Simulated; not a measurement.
# F6AgAu, a composed functional: a self-consistent calculation at fixed positions

Program: an electronic-structure code (development build), plane waves with its own PAW datasets. The cell is a known structure type with other elements put in, then strained and with its atoms displaced. It was generated, and needn't be a real material.

## Input

Lengths are in Å, energies in eV and positions fractional. Keys for the starting density, mixing and convergence are left out.

```yaml
crystal:
  lattice:
    - [5.152626, -0.031034, 0.033287]
    - [-2.603189, 4.42163, 0.038085]
    - [-2.553569, 1.544407, 4.866348]
  atoms:
    - { symbol: F, position: [0.262798, 0.110674, 0.7925] }
    - { symbol: F, position: [0.904856, 0.374363, 0.818411] }
    - { symbol: F, position: [0.619397, 0.781354, 0.740728] }
    - { symbol: F, position: [0.772298, 0.966653, 0.197659] }
    - { symbol: F, position: [0.044358, 0.600654, 0.193181] }
    - { symbol: F, position: [0.377555, 0.265371, 0.219941] }
    - { symbol: Ag, position: [0.498163, 0.512698, 0.497894] }
    - { symbol: Au, position: [0.975345, 0.997092, 0.985771] }
kpoints:
  mp_grid: { grid: [3, 3, 2], shift: [0, 0, 0] }
magnetization:
  spin_polarized: false
scf:
  occupations: { method: fermi_dirac, width: 0.0419 }
hamiltonian:
  pseudopotentials: { kind: paw }
  xc:
    exchange: hjs_pbesol
    correlation: pbesol
    exx: { coeff: 0.291, omega: 0.246 }
basis:
  ecutwfc: 420
```

## Result

The hybrid ran on the mesh above. Its free energy and density were then corrected to a 4×4×4 mesh, by adding the change that a PBEsol run showed between the two meshes.

- Free energy: -25408.0297 eV per cell, -3176.0037 eV per atom (its zero depends on the PAW datasets)
- Valence electrons: 80
- k-points at the start of the run: 10
- Spin: not polarised

Electrons near each atom are the smooth valence density's integral over a sphere (radii in Å: F 0.96, Ag 1.40, Au 1.40). The spheres may overlap, only waves up to 11 Å⁻¹ are summed, and the values aren't ionic charges.

| Atom | Electrons |
|---|---|
| F 1 | 6.74 |
| F 2 | 6.75 |
| F 3 | 6.74 |
| F 4 | 6.77 |
| F 5 | 6.70 |
| F 6 | 6.66 |
| Ag 7 | 17.99 |
| Au 8 | 18.70 |

Long-wave Fourier components of the smooth valence density, as the integral over the cell of the density times exp(-iG·r), in electrons:

| h k l | d, Å | Re | Im |
|---|---|---|---|
| 0 0 1 | 4.863 | 8.66 | 1.12 |
| 1 -1 -1 | 4.277 | -1.28 | -1.26 |
| 1 0 0 | 4.262 | 1.33 | 3.62 |
| 0 1 0 | 4.188 | 1.10 | -2.09 |
| 0 1 1 | 3.813 | 27.5 | -0.80 |
| 1 -1 0 | 3.810 | 29.3 | 4.11 |
| 1 0 -1 | 3.743 | 32.6 | 3.27 |
| 1 0 1 | 2.848 | 24.6 | 1.02 |
| 1 -1 -2 | 2.828 | 16.9 | 1.59 |
| 0 1 -1 | 2.776 | 21.6 | -5.30 |
| 2 -1 -1 | 2.576 | 6.97 | 1.56 |
| 1 -2 -1 | 2.565 | 6.85 | -0.23 |
| 1 1 0 | 2.538 | 5.89 | 2.33 |
| 0 1 2 | 2.461 | 1.47 | 3.14 |

This state isn't known to be the ground state.
